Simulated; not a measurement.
# Na6P2S8, PBE: a self-consistent calculation at fixed positions

Program: an electronic-structure code (development build), plane waves with its own PAW datasets. The cell matches entry 7229732 of the Crystallography Open Database, at 1.025 times its volume per atom.

## Input

Lengths are in Å, energies in eV and positions fractional. Keys for the starting density, mixing and convergence are left out.

```yaml
crystal:
  lattice:
    - [7.016251, 0.0, 0.0]
    - [0.0, 7.016251, 0.0]
    - [0.0, 0.0, 7.141781]
  atoms:
    - { symbol: Na, position: [0.0, 0.5, 0.4281] }
    - { symbol: Na, position: [0.5, 0.0, 0.5719] }
    - { symbol: Na, position: [0.5, 0.0, 0.0719] }
    - { symbol: Na, position: [0.0, 0.5, 0.9281] }
    - { symbol: Na, position: [0.0, 0.0, 0.0] }
    - { symbol: Na, position: [0.5, 0.5, 0.5] }
    - { symbol: P, position: [0.0, 0.0, 0.5] }
    - { symbol: P, position: [0.5, 0.5, 0.0] }
    - { symbol: S, position: [0.31409, 0.34547, 0.16605] }
    - { symbol: S, position: [0.34547, 0.68591, 0.83395] }
    - { symbol: S, position: [0.68591, 0.65453, 0.16605] }
    - { symbol: S, position: [0.65453, 0.31409, 0.83395] }
    - { symbol: S, position: [0.81409, 0.15453, 0.33395] }
    - { symbol: S, position: [0.84547, 0.81409, 0.66605] }
    - { symbol: S, position: [0.18591, 0.84547, 0.33395] }
    - { symbol: S, position: [0.15453, 0.18591, 0.66605] }
kpoints:
  mp_grid: { grid: [3, 3, 3], shift: [0.5, 0.5, 0.0] }
magnetization:
  spin_polarized: false
scf:
  occupations: { method: fermi_dirac }
  lower_state_search: "off"
hamiltonian:
  pseudopotentials: { kind: paw }
  xc: pbe
basis:
  ecutwfc: 420
```

## Result

- Free energy: -17660.6019 eV per cell, -1103.7876 eV per atom (its zero depends on the PAW datasets)
- Energy extrapolated to zero smearing: -17660.6019 eV per cell
- Valence electrons: 112
- k-points at the start of the run: 6
- Spin: not polarised

Electrons near each atom are the smooth valence density's integral over a sphere (radii in Å: Na 1.40, P 1.39, S 1.32). The spheres may overlap, only waves up to 11 Å⁻¹ are summed, and the values aren't ionic charges.

| Atom | Electrons |
|---|---|
| Na 1 | 8.24 |
| Na 2 | 8.24 |
| Na 3 | 8.24 |
| Na 4 | 8.24 |
| Na 5 | 8.21 |
| Na 6 | 8.21 |
| P 7 | 5.46 |
| P 8 | 5.46 |
| S 9 | 5.44 |
| S 10 | 5.44 |
| S 11 | 5.44 |
| S 12 | 5.44 |
| S 13 | 5.44 |
| S 14 | 5.44 |
| S 15 | 5.44 |
| S 16 | 5.44 |

Long-wave Fourier components of the smooth valence density, as its integral over the cell times exp(-iG·r), in electrons:

| h k l | d, Å | Re | Im |
|---|---|---|---|
| 0 1 1 | 5.005 | 0.20 | 0.00 |
| 0 1 -1 | 5.005 | 0.20 | 0.00 |
| 1 0 1 | 5.005 | 0.20 | 0.00 |
| 1 0 -1 | 5.005 | 0.20 | 0.00 |
| 1 1 0 | 4.961 | -1.01 | 0.00 |
| 1 -1 0 | 4.961 | -1.01 | 0.00 |
| 0 0 2 | 3.571 | 22.7 | 0.00 |
| 0 2 0 | 3.508 | 32.5 | 0.00 |
| 2 0 0 | 3.508 | 32.5 | 0.00 |
| 0 1 2 | 3.182 | 0.00 | -19.7 |
| 0 1 -2 | 3.182 | 0.00 | 19.7 |
| 1 0 2 | 3.182 | 0.00 | 19.7 |
| 1 0 -2 | 3.182 | 0.00 | -19.7 |
| 0 2 1 | 3.149 | 0.00 | -3.34 |

This state isn't known to be the ground state.
